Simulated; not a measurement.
# LaCsNb2O7, a composed functional: a self-consistent calculation at fixed positions

Program: an electronic-structure code (development build), plane waves with its own PAW datasets. The cell is strained, with displaced atoms. It was generated, and needn't be a real material.

## Input

Lengths are in Å, energies in eV and positions fractional. Keys for the starting density, mixing and convergence are left out.

```yaml
crystal:
  lattice:
    - [3.957185, 0.038785, -0.043523]
    - [0.038785, 3.924604, 0.001172]
    - [-0.124287, 0.003348, 11.140902]
  atoms:
    - { symbol: La, position: [0.999641, 0.001587, 0.998375] }
    - { symbol: Cs, position: [0.996744, 0.992445, 0.500798] }
    - { symbol: Nb, position: [0.494364, 0.497096, 0.199412] }
    - { symbol: Nb, position: [0.489985, 0.506069, 0.798556] }
    - { symbol: O, position: [0.001932, 0.510925, 0.169134] }
    - { symbol: O, position: [0.50103, 0.996547, 0.165074] }
    - { symbol: O, position: [0.99891, 0.49556, 0.835675] }
    - { symbol: O, position: [0.500449, 0.00861, 0.837103] }
    - { symbol: O, position: [0.502246, 0.500648, 0.360062] }
    - { symbol: O, position: [0.503193, 0.499053, 0.643903] }
    - { symbol: O, position: [0.499779, 0.498687, 0.000591] }
kpoints:
  mp_grid: { grid: [5, 5, 2], shift: [0.5, 0.0, 0.5] }
magnetization:
  spin_polarized: false
scf:
  occupations: { method: fermi_dirac, width: 0.0288 }
  lower_state_search: "off"
hamiltonian:
  pseudopotentials: { kind: paw }
  xc: { exchange: r2scan, correlation: pbe }
basis:
  ecutwfc: 500
```

## Result

- Free energy: -25071.9079 eV per cell, -2279.2644 eV per atom (its zero depends on the PAW datasets)
- Energy extrapolated to zero smearing: -25071.9079 eV per cell
- Valence electrons: 88
- k-points at the start of the run: 25
- Spin: not polarised

Electrons near each atom are the smooth valence density's integral over a sphere (radii in Å: La 1.40, Cs 1.40, Nb 1.40, O 0.95). The spheres may overlap, only waves up to 11 Å⁻¹ are summed, and the values aren't ionic charges.

| Atom | Electrons |
|---|---|
| La 1 | 8.05 |
| Cs 2 | 6.70 |
| Nb 3 | 12.12 |
| Nb 4 | 12.27 |
| O 5 | 5.82 |
| O 6 | 5.83 |
| O 7 | 5.82 |
| O 8 | 5.83 |
| O 9 | 5.75 |
| O 10 | 5.81 |
| O 11 | 5.75 |

Long-wave Fourier components of the smooth valence density, as the integral over the cell of the density times exp(-iG·r), in electrons:

| h k l | d, Å | Re | Im |
|---|---|---|---|
| 0 0 1 | 11.139 | 19.8 | 0.10 |
| 0 0 2 | 5.569 | -10.1 | 0.18 |
| 1 0 0 | 3.956 | -22.1 | -0.53 |
| 0 1 0 | 3.924 | -22.1 | 0.31 |
| 1 0 -1 | 3.754 | -2.78 | -0.39 |
| 0 0 3 | 3.713 | -17.7 | 0.25 |
| 0 1 1 | 3.702 | -1.96 | -0.21 |
| 1 0 1 | 3.702 | -2.54 | -0.47 |
| 0 1 -1 | 3.700 | -2.71 | -0.26 |
| 1 0 -2 | 3.259 | 16.4 | 0.35 |
| 0 1 2 | 3.209 | 17.2 | -0.01 |
| 0 1 -2 | 3.206 | 16.3 | -0.15 |
| 1 0 2 | 3.192 | 16.1 | 0.84 |
| 1 1 0 | 2.814 | 14.1 | 0.93 |

This state isn't known to be the ground state.
